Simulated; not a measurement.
# AuZn, PBE: a self-consistent calculation at fixed positions

Program: an electronic-structure code (development build), plane waves with its own PAW datasets. The cell is a known structure type with other elements put in, then strained and with its atoms displaced. It was generated, and needn't be a real material.

## Input

Lengths are in Å, energies in eV and positions fractional. Keys for the starting density, mixing and convergence are left out.

```yaml
crystal:
  lattice:
    - [0.000537, 2.587241, 2.631728]
    - [2.640587, -0.016704, 2.648969]
    - [2.646094, 2.609989, -0.022211]
  atoms:
    - { symbol: Au, position: [0.194166, 0.259465, 0.269382] }
    - { symbol: Zn, position: [0.982685, 0.009361, 0.997149] }
kpoints:
  mp_grid: { grid: [6, 6, 6], shift: [0.0, 0.5, 0.0] }
magnetization:
  spin_polarized: false
scf:
  occupations: { method: fermi_dirac }
  lower_state_search: "off"
hamiltonian:
  pseudopotentials: { kind: paw }
  xc: pbe
basis:
  ecutwfc: 420
```

## Result

- Free energy: -16466.8121 eV per cell, -8233.4060 eV per atom (its zero depends on the PAW datasets)
- Energy extrapolated to zero smearing: -16466.8068 eV per cell
- Valence electrons: 31
- k-points at the start of the run: 108
- Spin: not polarised

Electrons near each atom are the smooth valence density's integral over a sphere (radii in Å: Au 1.40, Zn 1.40). The spheres may overlap, only waves up to 11 Å⁻¹ are summed, and the values aren't ionic charges.

| Atom | Electrons |
|---|---|
| Au 1 | 18.22 |
| Zn 2 | 12.28 |

Long-wave Fourier components of the smooth valence density, as its integral over the cell times exp(-iG·r), in electrons:

| h k l | d, Å | Re | Im |
|---|---|---|---|
| 0 0 1 | 3.061 | 7.04 | -11.7 |
| 0 1 0 | 3.052 | 7.77 | -12.3 |
| 1 1 1 | 3.026 | 6.43 | 12.2 |
| 1 0 0 | 3.025 | 12.4 | -10.1 |
| 1 1 0 | 2.651 | -2.11 | -2.60 |
| 0 1 1 | 2.643 | -2.35 | 1.54 |
| 1 0 1 | 2.607 | -2.22 | -1.34 |
| 1 0 -1 | 1.873 | 11.6 | 3.40 |
| 0 1 -1 | 1.873 | 12.3 | -0.07 |
| 1 2 1 | 1.870 | 12.2 | 0.74 |
| 1 1 2 | 1.858 | 12.1 | 0.81 |
| 1 -1 0 | 1.854 | 11.5 | 3.45 |
| 2 1 1 | 1.845 | 11.1 | 4.07 |
| 1 1 -1 | 1.604 | 6.96 | -3.94 |

This state isn't known to be the ground state.
